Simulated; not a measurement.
# SnF6, a composed functional: a self-consistent calculation at fixed positions

Program: an electronic-structure code (development build), plane waves with its own PAW datasets. The system is an isolated atom, molecule or cluster in a periodic box.

## Input

Lengths are in Å, energies in eV and positions fractional. Keys for the starting density, mixing and convergence are left out.

```yaml
crystal:
  lattice:
    - [12.116454, 0.0, 0.0]
    - [0.0, 12.116454, 0.0]
    - [0.0, 0.0, 12.116454]
  atoms:
    - { symbol: Sn, position: [0.5, 0.5, 0.5], spin: 2.0 }
    - { symbol: F, position: [0.648819491, 0.5, 0.5] }
    - { symbol: F, position: [0.5, 0.648819491, 0.5] }
    - { symbol: F, position: [0.351180509, 0.5, 0.5] }
    - { symbol: F, position: [0.5, 0.351180509, 0.5] }
    - { symbol: F, position: [0.5, 0.5, 0.648819491] }
    - { symbol: F, position: [0.5, 0.5, 0.351180509] }
kpoints:
  mp_grid: { grid: [1, 1, 1], shift: [0, 0, 0] }
magnetization:
  spin_polarized: true
scf:
  occupations: { method: fermi_dirac }
hamiltonian:
  pseudopotentials: { kind: paw }
  xc:
    exchange: pbe
    correlation: pbe
    exx: { coeff: 0.146, omega: 0.203 }
basis:
  ecutwfc: 420
```

## Result

- Free energy: -10865.7811 eV per cell, -1552.2544 eV per atom (its zero depends on the PAW datasets)
- Valence electrons: 56
- k-points at the start of the run: 1
- Spin: collinear
- Total spin moment of the cell: about 2.0 μB

Electrons near each atom are the smooth valence density's integral over a sphere (radii in Å: Sn 1.40, F 0.96). The spheres may overlap, only waves up to 11 Å⁻¹ are summed, and the values aren't ionic charges. The spin moments are the program's own, from other spheres that don't overlap.

| Atom | Electrons | Spin moment, μB |
|---|---|---|
| Sn 1 | 14.72 | 0.11 |
| F 2 | 6.70 | 0.30 |
| F 3 | 6.70 | 0.30 |
| F 4 | 6.70 | 0.30 |
| F 5 | 6.70 | 0.30 |
| F 6 | 6.70 | 0.30 |
| F 7 | 6.70 | 0.30 |

Long-wave Fourier components of the smooth valence density, as its integral over the cell times exp(-iG·r), in electrons:

| h k l | d, Å | Re | Im |
|---|---|---|---|
| 0 0 1 | 12.117 | -49.0 | 0.00 |
| 0 1 0 | 12.117 | -49.0 | 0.00 |
| 1 0 0 | 12.117 | -49.0 | 0.00 |
| 0 1 1 | 8.568 | 42.3 | 0.00 |
| 0 1 -1 | 8.568 | 42.3 | 0.00 |
| 1 0 1 | 8.568 | 42.3 | 0.00 |
| 1 0 -1 | 8.568 | 42.3 | 0.00 |
| 1 1 0 | 8.568 | 42.3 | 0.00 |
| 1 -1 0 | 8.568 | 42.3 | 0.00 |
| 1 1 1 | 6.995 | -35.9 | 0.00 |
| 1 1 -1 | 6.995 | -35.9 | 0.00 |
| 1 -1 1 | 6.995 | -35.9 | 0.00 |
| 1 -1 -1 | 6.995 | -35.9 | 0.00 |
| 0 0 2 | 6.058 | 34.0 | 0.00 |

This state isn't known to be the ground state.
